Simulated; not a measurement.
# Se2HoRb, a composed functional: a self-consistent calculation at fixed positions

Program: an electronic-structure code (development build), plane waves with its own PAW datasets. The cell is a known structure type with other elements put in, at an estimated volume. It was generated, and needn't be a real material.

## Input

Lengths are in Å, energies in eV and positions fractional. Keys for the starting density, mixing and convergence are left out.

```yaml
crystal:
  lattice:
    - [2.104804, 3.645621, 0.0]
    - [-2.104804, 3.645621, 0.0]
    - [0.0, -2.430414, 7.858163]
  atoms:
    - { symbol: Se, position: [0.23272, 0.23272, 0.69816] }
    - { symbol: Se, position: [0.76728, 0.76728, 0.30184] }
    - { symbol: Ho, position: [0.5, 0.5, 0.5] }
    - { symbol: Rb, position: [0.0, 0.0, 0.0] }
kpoints:
  mp_grid: { grid: [5, 5, 3], shift: [0.5, 0.5, 0.0] }
magnetization:
  spin_polarized: false
scf:
  occupations: { method: fermi_dirac, width: 0.0124 }
hamiltonian:
  pseudopotentials: { kind: paw }
  xc: { exchange: r2scan, correlation: pbe }
basis:
  ecutwfc: 500
```

## Result

- Free energy: -25566.5854 eV per cell, -6391.6464 eV per atom (its zero depends on the PAW datasets)
- Energy extrapolated to zero smearing: -25566.5745 eV per cell
- Valence electrons: 62
- k-points at the start of the run: 24
- Spin: not polarised

Electrons near each atom are the smooth valence density's integral over a sphere (radii in Å: Se 1.40, Ho 1.40, Rb 1.40). The spheres may overlap, only waves up to 11 Å⁻¹ are summed, and the values aren't ionic charges.

| Atom | Electrons |
|---|---|
| Se 1 | 15.15 |
| Se 2 | 15.15 |
| Ho 3 | 18.74 |
| Rb 4 | 7.46 |

Long-wave Fourier components of the smooth valence density, as its integral over the cell times exp(-iG·r), in electrons:

| h k l | d, Å | Re | Im |
|---|---|---|---|
| 0 0 1 | 7.858 | -21.2 | 0.00 |
| 0 0 2 | 3.929 | 0.86 | 0.00 |
| 1 0 0 | 3.603 | -7.21 | 0.00 |
| 0 1 0 | 3.603 | -7.21 | 0.00 |
| 1 1 -1 | 3.603 | -7.19 | 0.00 |
| 1 0 -1 | 3.483 | -3.74 | 0.00 |
| 0 1 -1 | 3.483 | -3.74 | 0.00 |
| 1 1 0 | 3.483 | -3.72 | 0.00 |
| 1 0 1 | 3.100 | 38.5 | 0.00 |
| 0 1 1 | 3.100 | 38.5 | 0.00 |
| 1 1 -2 | 3.100 | 38.5 | 0.00 |
| 1 0 -2 | 2.884 | 1.86 | 0.00 |
| 0 1 -2 | 2.884 | 1.86 | 0.00 |
| 1 1 1 | 2.884 | 1.85 | 0.00 |

This state isn't known to be the ground state.
